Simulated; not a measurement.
# Ni4Ga4, LDA +U: a self-consistent calculation at fixed positions

Program: an electronic-structure code (development build), plane waves with its own PAW datasets. The cell is a known structure type with other elements put in, then strained and with its atoms displaced. It was generated, and needn't be a real material.

## Input

Lengths are in Å, energies in eV and positions fractional. Keys for the starting density, mixing and convergence are left out.

```yaml
crystal:
  lattice:
    - [5.805327, 0.19736, -0.029794]
    - [0.182756, 5.458342, -0.027167]
    - [-0.017576, -0.017307, 3.436718]
  atoms:
    - { symbol: Ni, position: [0.199218, 0.032066, 0.240863], spin: 2, spin_axis: [-0.05327, 0.97908, -0.19638] }
    - { symbol: Ni, position: [0.807564, 0.992495, 0.800071], spin: 2, spin_axis: [-0.44851, -0.87901, 0.16178] }
    - { symbol: Ni, position: [0.70864, 0.492822, 0.726984], spin: 2, spin_axis: [0.25464, -0.15524, -0.95449] }
    - { symbol: Ni, position: [0.300684, 0.487606, 0.222574], spin: 2, spin_axis: [0.86978, -0.40267, 0.28518] }
    - { symbol: Ga, position: [0.581506, 0.185991, 0.252047] }
    - { symbol: Ga, position: [0.426731, 0.816077, 0.736757] }
    - { symbol: Ga, position: [0.062594, 0.335941, 0.772345] }
    - { symbol: Ga, position: [0.908837, 0.677007, 0.232299] }
kpoints:
  mp_grid: { grid: [3, 4, 5], shift: [0.0, 0.5, 0.0] }
magnetization:
  noncollinear: true
  spin_orbit: false
scf:
  occupations: { method: gaussian, width: 0.0476 }
hamiltonian:
  pseudopotentials: { kind: paw }
  xc: lda
  hubbard:
    projectors: all-electron-ortho-atomic
    sites: [{ species: Ni, l: d, u_eff: 6.0 }]
basis:
  ecutwfc: 420
```

## Result

- Free energy: -37912.2290 eV per cell, -4739.0286 eV per atom (its zero depends on the PAW datasets)
- Energy extrapolated to zero smearing: -37912.2262 eV per cell
- Valence electrons: 124
- k-points at the start of the run: 60
- Spin: spinor wavefunctions, with every site's spin moment under 0.01 μB

Electrons near each atom are the smooth valence density's integral over a sphere (radii in Å: Ni 1.38, Ga 1.40). The spheres may overlap, only waves up to 11 Å⁻¹ are summed, and the values aren't ionic charges.

| Atom | Electrons |
|---|---|
| Ni 1 | 17.87 |
| Ni 2 | 17.96 |
| Ni 3 | 18.10 |
| Ni 4 | 17.98 |
| Ga 5 | 12.35 |
| Ga 6 | 12.16 |
| Ga 7 | 12.46 |
| Ga 8 | 12.33 |

Eigenvalues of the Hubbard occupation matrices (spin and orbital together):

- Ni 1 3d: 0.87 0.87 0.89 0.89 0.90 0.90 0.95 0.95 0.95 0.95
- Ni 2 3d: 0.87 0.87 0.89 0.89 0.91 0.91 0.94 0.94 0.95 0.95
- Ni 3 3d: 0.88 0.88 0.88 0.88 0.91 0.91 0.94 0.94 0.95 0.95
- Ni 4 3d: 0.88 0.88 0.88 0.88 0.91 0.91 0.95 0.95 0.95 0.95

Long-wave Fourier components of the smooth valence density, as its integral over the cell times exp(-iG·r), in electrons:

| h k l | d, Å | Re | Im |
|---|---|---|---|
| 1 0 0 | 5.795 | 1.58 | 2.41 |
| 0 1 0 | 5.449 | -2.14 | -4.18 |
| 1 1 0 | 4.110 | -0.88 | -1.28 |
| 1 -1 0 | 3.843 | 6.39 | 0.18 |
| 0 0 1 | 3.437 | 7.30 | -0.70 |
| 1 0 -1 | 2.969 | 38.6 | -2.18 |
| 1 0 1 | 2.943 | -29.9 | 1.02 |
| 0 1 -1 | 2.919 | 7.76 | 0.20 |
| 2 0 0 | 2.898 | -23.7 | 3.55 |
| 0 1 1 | 2.894 | -1.39 | -1.82 |
| 0 2 0 | 2.724 | 29.9 | 0.23 |
| 1 1 -1 | 2.655 | -26.7 | 4.37 |
| 2 1 0 | 2.633 | -25.4 | 0.86 |
| 1 1 1 | 2.618 | 25.4 | 10.3 |

This state isn't known to be the ground state.
